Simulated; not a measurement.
# PdISCs2Br4, a composed functional: a self-consistent calculation at fixed positions

Program: an electronic-structure code (development build), plane waves with its own PAW datasets. The cell is a crystal's, with a point defect. It was generated, and needn't be a real material.

## Input

Lengths are in Å, energies in eV and positions fractional. Keys for the starting density, mixing and convergence are left out.

```yaml
crystal:
  lattice:
    - [-4.186001, 4.202146, 4.475539]
    - [4.195761, -4.194224, 4.477256]
    - [4.178171, 4.186394, -4.468136]
  atoms:
    - { symbol: Pd, position: [0.049155, 0.022108, 0.048186] }
    - { symbol: I, position: [0.385365, 0.361894, 0.032989] }
    - { symbol: S, position: [0.665174, 0.649776, 0.986647] }
    - { symbol: Cs, position: [0.675077, 0.257864, 0.483082] }
    - { symbol: Cs, position: [0.236936, 0.730374, 0.518334] }
    - { symbol: Br, position: [0.197136, 0.172924, 0.410601] }
    - { symbol: Br, position: [0.154932, 0.731324, 0.954989] }
    - { symbol: Br, position: [0.834142, 0.793618, 0.633767] }
    - { symbol: Br, position: [0.837963, 0.231366, 0.034647] }
kpoints:
  mp_grid: { grid: [3, 3, 3], shift: [0.5, 0.5, 0.5] }
magnetization:
  spin_polarized: false
scf:
  occupations: { method: fermi_dirac }
  lower_state_search: "off"
hamiltonian:
  pseudopotentials: { kind: paw }
  xc:
    exchange: { pbe: { weight: 1.0, kappa: 0.509, mu: 0.2594 } }
    correlation: pbe
basis:
  ecutwfc: 420
```

## Result

- Free energy: -38009.3149 eV per cell, -4223.2572 eV per atom (its zero depends on the PAW datasets)
- Energy extrapolated to zero smearing: -38009.2103 eV per cell
- Valence electrons: 87
- k-points at the start of the run: 14
- Spin: not polarised

Electrons near each atom are the smooth valence density's integral over a sphere (radii in Å: Pd 1.40, I 1.40, S 1.32, Cs 1.40, Br 1.40). The spheres may overlap, only waves up to 11 Å⁻¹ are summed, and the values aren't ionic charges.

| Atom | Electrons |
|---|---|
| Pd 1 | 17.54 |
| I 2 | 14.95 |
| S 3 | 4.88 |
| Cs 4 | 6.69 |
| Cs 5 | 6.67 |
| Br 6 | 6.34 |
| Br 7 | 6.08 |
| Br 8 | 6.10 |
| Br 9 | 6.05 |

Long-wave Fourier components of the smooth valence density, as its integral over the cell times exp(-iG·r), in electrons:

| h k l | d, Å | Re | Im |
|---|---|---|---|
| 1 0 0 | 6.127 | 10.1 | -11.3 |
| 0 1 0 | 6.122 | 6.44 | -9.00 |
| 0 1 -1 | 6.116 | 15.1 | -4.89 |
| 1 0 -1 | 6.109 | 12.7 | -7.01 |
| 1 -1 0 | 5.932 | 24.3 | -9.61 |
| 0 0 1 | 5.921 | 23.7 | -5.71 |
| 1 1 -1 | 4.476 | 17.6 | 5.99 |
| 1 -1 1 | 4.194 | 24.8 | -6.11 |
| 1 -1 -1 | 4.187 | 24.2 | 5.80 |
| 1 1 0 | 3.575 | 18.9 | 6.13 |
| 0 2 -1 | 3.574 | 15.1 | 9.67 |
| 2 0 -1 | 3.573 | 18.9 | 8.32 |
| 1 1 -2 | 3.566 | 15.1 | 11.1 |
| 2 -1 0 | 3.462 | 0.15 | -7.92 |

This state isn't known to be the ground state.
